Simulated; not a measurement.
# Mn2Br4, PBE: a self-consistent calculation at fixed positions

Program: an electronic-structure code (development build), plane waves with its own PAW datasets. The cell is strained, with displaced atoms. It was generated, and needn't be a real material.

## Input

Lengths are in Å, energies in eV and positions fractional. Keys for the starting density, mixing and convergence are left out.

```yaml
crystal:
  lattice:
    - [5.615176, 3.293761, 0.026528]
    - [-1.936017, 3.405117, -0.015209]
    - [0.033816, -0.008935, 6.269276]
  atoms:
    - { symbol: Mn, position: [0.009281, 0.983488, 0.028172] }
    - { symbol: Mn, position: [0.514683, 0.573753, 0.052798] }
    - { symbol: Br, position: [0.21577, 0.499011, 0.267022] }
    - { symbol: Br, position: [0.72843, 0.962624, 0.199061] }
    - { symbol: Br, position: [0.329993, 0.035401, 0.760755] }
    - { symbol: Br, position: [0.841338, 0.445877, 0.742331] }
kpoints:
  mp_grid: { grid: [3, 5, 3], shift: [0.0, 0.5, 0.5] }
magnetization:
  spin_polarized: false
scf:
  occupations: { method: gaussian, width: 0.1529 }
  lower_state_search: "off"
hamiltonian:
  pseudopotentials: { kind: paw }
  xc: pbe
basis:
  ecutwfc: 420
```

## Result

- Free energy: -18928.8509 eV per cell, -3154.8085 eV per atom (its zero depends on the PAW datasets)
- Energy extrapolated to zero smearing: -18928.7698 eV per cell
- Valence electrons: 58
- k-points at the start of the run: 23
- Spin: not polarised

Electrons near each atom are the smooth valence density's integral over a sphere (radii in Å: Mn 1.40, Br 1.40). The spheres may overlap, only waves up to 11 Å⁻¹ are summed, and the values aren't ionic charges.

| Atom | Electrons |
|---|---|
| Mn 1 | 14.35 |
| Mn 2 | 14.25 |
| Br 3 | 6.06 |
| Br 4 | 6.40 |
| Br 5 | 6.00 |
| Br 6 | 5.98 |

Long-wave Fourier components of the smooth valence density, as its integral over the cell times exp(-iG·r), in electrons:

| h k l | d, Å | Re | Im |
|---|---|---|---|
| 1 0 0 | 6.509 | 0.84 | 0.30 |
| 0 0 1 | 6.269 | 27.4 | -6.33 |
| 1 0 1 | 4.534 | 0.19 | 3.62 |
| 1 0 -1 | 4.497 | -0.30 | 0.11 |
| 0 1 0 | 3.917 | 1.22 | 5.20 |
| 1 1 0 | 3.376 | 15.4 | -4.74 |
| 1 -1 0 | 3.336 | 17.1 | 3.59 |
| 0 1 -1 | 3.333 | -1.19 | 4.39 |
| 0 1 1 | 3.310 | 7.64 | 7.59 |
| 2 0 0 | 3.255 | 12.3 | 0.30 |
| 0 0 2 | 3.135 | 6.80 | -11.4 |
| 1 1 -1 | 2.976 | 9.81 | 1.46 |
| 1 1 1 | 2.969 | 26.1 | -9.80 |
| 1 -1 1 | 2.958 | 29.8 | -5.19 |

This state isn't known to be the ground state.
